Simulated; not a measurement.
# InTlS2, PBE0 with spin-orbit coupling: a self-consistent calculation at fixed positions

Program: an electronic-structure code (development build), plane waves with its own PAW datasets. The cell matches entry 7222900 of the Crystallography Open Database, at 1.012 times its volume per atom.

## Input

Lengths are in Å, energies in eV and positions fractional. Keys for the starting density, mixing and convergence are left out.

```yaml
crystal:
  lattice:
    - [0.0, -1.978002, 3.283704]
    - [0.946853, -1.736659, -3.283704]
    - [7.760022, 0.0, 0.0]
  atoms:
    - { symbol: In, position: [0.5, 0.0, 0.5] }
    - { symbol: Tl, position: [0.0, 0.0, 0.0] }
    - { symbol: S, position: [0.77, 0.54, 0.69] }
    - { symbol: S, position: [0.23, 0.46, 0.31] }
kpoints:
  mp_grid: { grid: [3, 3, 1], shift: [0, 0, 0] }
magnetization:
  noncollinear: true
  spin_orbit: true
scf:
  occupations: { method: fermi_dirac }
hamiltonian:
  pseudopotentials: { kind: paw_fr }
  xc: pbe0
basis:
  ecutwfc: 420
```

## Result

The hybrid ran on the mesh above. Its free energy and density were then corrected to a 6×6×3 mesh, by adding the change that a PBE run showed between the two meshes.

- Free energy: -18860.5084 eV per cell, -4715.1271 eV per atom (its zero depends on the PAW datasets)
- Valence electrons: 38
- k-points at the start of the run: 4
- Spin: spinor wavefunctions, with every site's spin moment under 0.01 μB

Electrons near each atom are the smooth valence density's integral over a sphere (radii in Å: In 1.40, Tl 1.40, S 1.32). The spheres may overlap, only waves up to 11 Å⁻¹ are summed, and the values aren't ionic charges.

| Atom | Electrons |
|---|---|
| In 1 | 11.38 |
| Tl 2 | 11.16 |
| S 3 | 5.35 |
| S 4 | 5.35 |

Long-wave Fourier components of the smooth valence density, as the integral over the cell of the density times exp(-iG·r), in electrons:

| h k l | d, Å | Re | Im |
|---|---|---|---|
| 0 0 1 | 7.438 | -4.06 | 0.00 |
| 0 0 2 | 3.719 | 11.9 | 0.00 |
| 0 1 1 | 3.284 | 0.28 | 0.00 |
| 1 -1 0 | 3.284 | 0.28 | 0.00 |
| 1 0 0 | 3.284 | 0.28 | 0.00 |
| 1 -1 -1 | 3.182 | 9.55 | 0.00 |
| 0 1 0 | 3.182 | 9.55 | 0.00 |
| 1 0 1 | 3.182 | 9.55 | 0.00 |
| 0 1 2 | 2.853 | 18.0 | 0.00 |
| 1 0 -1 | 2.853 | 18.0 | 0.00 |
| 1 -1 1 | 2.853 | 18.0 | 0.00 |
| 1 -1 -2 | 2.664 | 1.77 | 0.00 |
| 0 1 -1 | 2.664 | 1.77 | 0.00 |
| 1 0 2 | 2.664 | 1.77 | 0.00 |

This state isn't known to be the ground state.
